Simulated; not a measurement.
# La2B8, a composed functional: a self-consistent calculation at fixed positions

Program: an electronic-structure code (development build), plane waves with its own PAW datasets. The cell is a known structure type with other elements put in, then strained and with its atoms displaced. It was generated, and needn't be a real material.

## Input

Lengths are in Å, energies in eV and positions fractional. Keys for the starting density, mixing and convergence are left out.

```yaml
crystal:
  lattice:
    - [5.460215, 0.067552, -0.13438]
    - [0.067552, 5.424741, 0.073127]
    - [-0.088962, 0.048411, 3.551721]
  atoms:
    - { symbol: La, position: [0.992597, 0.016726, 0.972027] }
    - { symbol: La, position: [0.498767, 0.484839, 0.999218] }
    - { symbol: B, position: [0.364728, 0.861704, 0.501152] }
    - { symbol: B, position: [0.157552, 0.352408, 0.513125] }
    - { symbol: B, position: [0.632994, 0.145253, 0.473609] }
    - { symbol: B, position: [0.850089, 0.634292, 0.499079] }
    - { symbol: B, position: [0.15934, 0.668341, 0.500598] }
    - { symbol: B, position: [0.338881, 0.156437, 0.518052] }
    - { symbol: B, position: [0.815655, 0.33842, 0.492938] }
    - { symbol: B, position: [0.655413, 0.823127, 0.501921] }
kpoints:
  mp_grid: { grid: [4, 4, 5], shift: [0.0, 0.0, 0.0] }
magnetization:
  spin_polarized: false
scf:
  occupations: { method: fermi_dirac, width: 0.0381 }
  lower_state_search: "off"
hamiltonian:
  pseudopotentials: { kind: paw }
  xc: { exchange: r2scan, correlation: pbesol }
basis:
  ecutwfc: 500
```

## Result

- Free energy: -13805.4300 eV per cell, -1380.5430 eV per atom (its zero depends on the PAW datasets)
- Energy extrapolated to zero smearing: -13805.4210 eV per cell
- Valence electrons: 46
- k-points at the start of the run: 42
- Spin: not polarised

Electrons near each atom are the smooth valence density's integral over a sphere (radii in Å: La 1.40, B 1.15). The spheres may overlap, only waves up to 11 Å⁻¹ are summed, and the values aren't ionic charges.

| Atom | Electrons |
|---|---|
| La 1 | 8.49 |
| La 2 | 8.57 |
| B 3 | 3.72 |
| B 4 | 3.59 |
| B 5 | 3.75 |
| B 6 | 3.71 |
| B 7 | 3.52 |
| B 8 | 3.93 |
| B 9 | 3.72 |
| B 10 | 3.73 |

Long-wave Fourier components of the smooth valence density, as its integral over the cell times exp(-iG·r), in electrons:

| h k l | d, Å | Re | Im |
|---|---|---|---|
| 1 0 0 | 5.454 | -0.88 | 0.36 |
| 0 1 0 | 5.422 | -0.09 | -1.58 |
| 1 1 0 | 3.896 | 6.59 | -0.02 |
| 1 -1 0 | 3.796 | 6.59 | -0.32 |
| 0 0 1 | 3.547 | -4.22 | 0.99 |
| 1 0 -1 | 3.044 | -0.03 | -0.68 |
| 0 1 1 | 3.007 | -0.02 | -0.16 |
| 0 1 -1 | 2.931 | -0.10 | -1.39 |
| 1 0 1 | 2.908 | 0.93 | 0.86 |
| 2 0 0 | 2.727 | 2.77 | 0.19 |
| 0 2 0 | 2.711 | 2.75 | -0.22 |
| 1 -1 -1 | 2.666 | 9.45 | -0.27 |
| 1 1 -1 | 2.644 | 9.17 | 0.09 |
| 1 1 1 | 2.603 | 9.23 | 0.56 |

This state isn't known to be the ground state.
